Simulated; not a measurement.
# Zn4NaAs3, r2SCAN: a self-consistent calculation at fixed positions

Program: an electronic-structure code (development build), plane waves with its own PAW datasets. The cell is a crystal's, with a point defect. It was generated, and needn't be a real material.

## Input

Lengths are in Å, energies in eV and positions fractional. Keys for the starting density, mixing and convergence are left out.

```yaml
crystal:
  lattice:
    - [2.199674, 3.623332, -0.05076]
    - [-2.17605, 3.609693, 0.054025]
    - [-0.283151, -2.406056, 10.905167]
  atoms:
    - { symbol: Zn, position: [0.491133, 0.554528, 0.494425] }
    - { symbol: Zn, position: [0.048005, 0.094826, 0.253918] }
    - { symbol: Zn, position: [0.879068, 0.88364, 0.705613] }
    - { symbol: Zn, position: [0.263173, 0.319097, 0.906636] }
    - { symbol: Na, position: [0.641856, 0.734306, 0.076202] }
    - { symbol: As, position: [0.237309, 0.216236, 0.676066] }
    - { symbol: As, position: [0.789292, 0.808928, 0.367424] }
    - { symbol: As, position: [0.957628, 0.029224, 0.004505] }
kpoints:
  mp_grid: { grid: [5, 5, 2], shift: [0.0, 0.5, 0.5] }
magnetization:
  spin_polarized: false
scf:
  occupations: { method: gaussian, width: 0.0461 }
  lower_state_search: "off"
hamiltonian:
  pseudopotentials: { kind: paw }
  xc: r2scan
basis:
  ecutwfc: 500
```

## Result

- Free energy: -29385.6257 eV per cell, -3673.2032 eV per atom (its zero depends on the PAW datasets)
- Energy extrapolated to zero smearing: -29385.6247 eV per cell
- Valence electrons: 102
- k-points at the start of the run: 25
- Spin: not polarised

Electrons near each atom are the smooth valence density's integral over a sphere (radii in Å: Zn 1.40, Na 1.40, As 1.40). The spheres may overlap, only waves up to 11 Å⁻¹ are summed, and the values aren't ionic charges.

| Atom | Electrons |
|---|---|
| Zn 1 | 10.84 |
| Zn 2 | 11.00 |
| Zn 3 | 11.19 |
| Zn 4 | 11.14 |
| Na 5 | 8.56 |
| As 6 | 14.16 |
| As 7 | 13.96 |
| As 8 | 14.15 |

Long-wave Fourier components of the smooth valence density, as its integral over the cell times exp(-iG·r), in electrons:

| h k l | d, Å | Re | Im |
|---|---|---|---|
| 0 0 1 | 10.896 | 0.59 | 3.37 |
| 0 0 2 | 5.448 | 3.78 | 0.74 |
| 0 1 0 | 3.725 | 19.1 | 0.15 |
| 1 0 0 | 3.710 | 15.8 | 2.09 |
| 1 0 -1 | 3.691 | -5.98 | -1.28 |
| 0 0 3 | 3.632 | 29.1 | -5.73 |
| 0 1 -1 | 3.604 | -4.49 | -5.74 |
| 1 1 -1 | 3.594 | 15.1 | 8.19 |
| 1 1 0 | 3.532 | -6.47 | 3.09 |
| 0 1 1 | 3.450 | 23.9 | -12.9 |
| 1 0 1 | 3.357 | 27.0 | -4.98 |
| 1 0 -2 | 3.314 | -12.9 | 4.32 |
| 1 1 -2 | 3.306 | 25.5 | 1.66 |
| 0 1 -2 | 3.183 | -11.8 | 12.1 |

This state isn't known to be the ground state.
